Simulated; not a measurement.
# PtCoF6, a composed functional: a self-consistent calculation at fixed positions

Program: an electronic-structure code (development build), plane waves with its own PAW datasets. The cell is strained, with displaced atoms. It was generated, and needn't be a real material.

## Input

Lengths are in Å, energies in eV and positions fractional. Keys for the starting density, mixing and convergence are left out.

```yaml
crystal:
  lattice:
    - [5.01181, -0.033602, -0.073821]
    - [-2.535005, 4.509083, 0.023175]
    - [-0.048565, -3.009453, 4.648875]
  atoms:
    - { symbol: Pt, position: [0.990555, 0.994677, 0.998118] }
    - { symbol: Co, position: [0.498282, 0.000847, 0.497443] }
    - { symbol: F, position: [0.236748, 0.883291, 0.74657] }
    - { symbol: F, position: [0.882167, 0.127598, 0.76321] }
    - { symbol: F, position: [0.636371, 0.514764, 0.750709] }
    - { symbol: F, position: [0.767943, 0.119211, 0.251682] }
    - { symbol: F, position: [0.138044, 0.909591, 0.257494] }
    - { symbol: F, position: [0.355435, 0.475666, 0.244889] }
kpoints:
  mp_grid: { grid: [5, 5, 4], shift: [0.5, 0.0, 0.0] }
magnetization:
  spin_polarized: false
scf:
  occupations: { method: fermi_dirac }
  lower_state_search: "off"
hamiltonian:
  pseudopotentials: { kind: paw }
  xc:
    exchange: { pbe: { weight: 1.0, kappa: 0.91, mu: 0.2386 } }
    correlation: pbesol
basis:
  ecutwfc: 420
```

## Result

- Free energy: -22578.2057 eV per cell, -2822.2757 eV per atom (its zero depends on the PAW datasets)
- Energy extrapolated to zero smearing: -22578.1084 eV per cell
- Valence electrons: 77
- k-points at the start of the run: 51
- Spin: not polarised

Electrons near each atom are the smooth valence density's integral over a sphere (radii in Å: Pt 1.40, Co 1.39, F 0.96). The spheres may overlap, only waves up to 11 Å⁻¹ are summed, and the values aren't ionic charges.

| Atom | Electrons |
|---|---|
| Pt 1 | 17.85 |
| Co 2 | 16.56 |
| F 3 | 6.72 |
| F 4 | 6.74 |
| F 5 | 6.75 |
| F 6 | 6.76 |
| F 7 | 6.75 |
| F 8 | 6.74 |

Long-wave Fourier components of the smooth valence density, as the integral over the cell of the density times exp(-iG·r), in electrons:

| h k l | d, Å | Re | Im |
|---|---|---|---|
| 0 0 1 | 4.638 | -0.30 | -0.08 |
| 0 1 -1 | 4.283 | 1.11 | 0.89 |
| 1 -1 0 | 4.223 | 1.77 | 0.17 |
| 1 0 0 | 4.119 | 1.01 | -0.15 |
| 0 1 0 | 3.763 | 32.1 | -1.16 |
| 1 0 -1 | 3.737 | 31.8 | 0.89 |
| 1 -1 1 | 3.682 | 31.9 | 1.10 |
| 1 -1 -1 | 2.760 | 16.8 | 1.58 |
| 0 1 -2 | 2.759 | 15.9 | -0.30 |
| 1 0 1 | 2.680 | 16.2 | 1.51 |
| 1 -2 1 | 2.586 | 8.37 | -0.26 |
| 1 1 -1 | 2.555 | 6.86 | 0.30 |
| 2 -1 0 | 2.505 | 6.07 | 1.31 |
| 1 0 -2 | 2.376 | -3.24 | 0.12 |

This state isn't known to be the ground state. Spin polarisation was switched off, and a magnetic state may lie much lower.
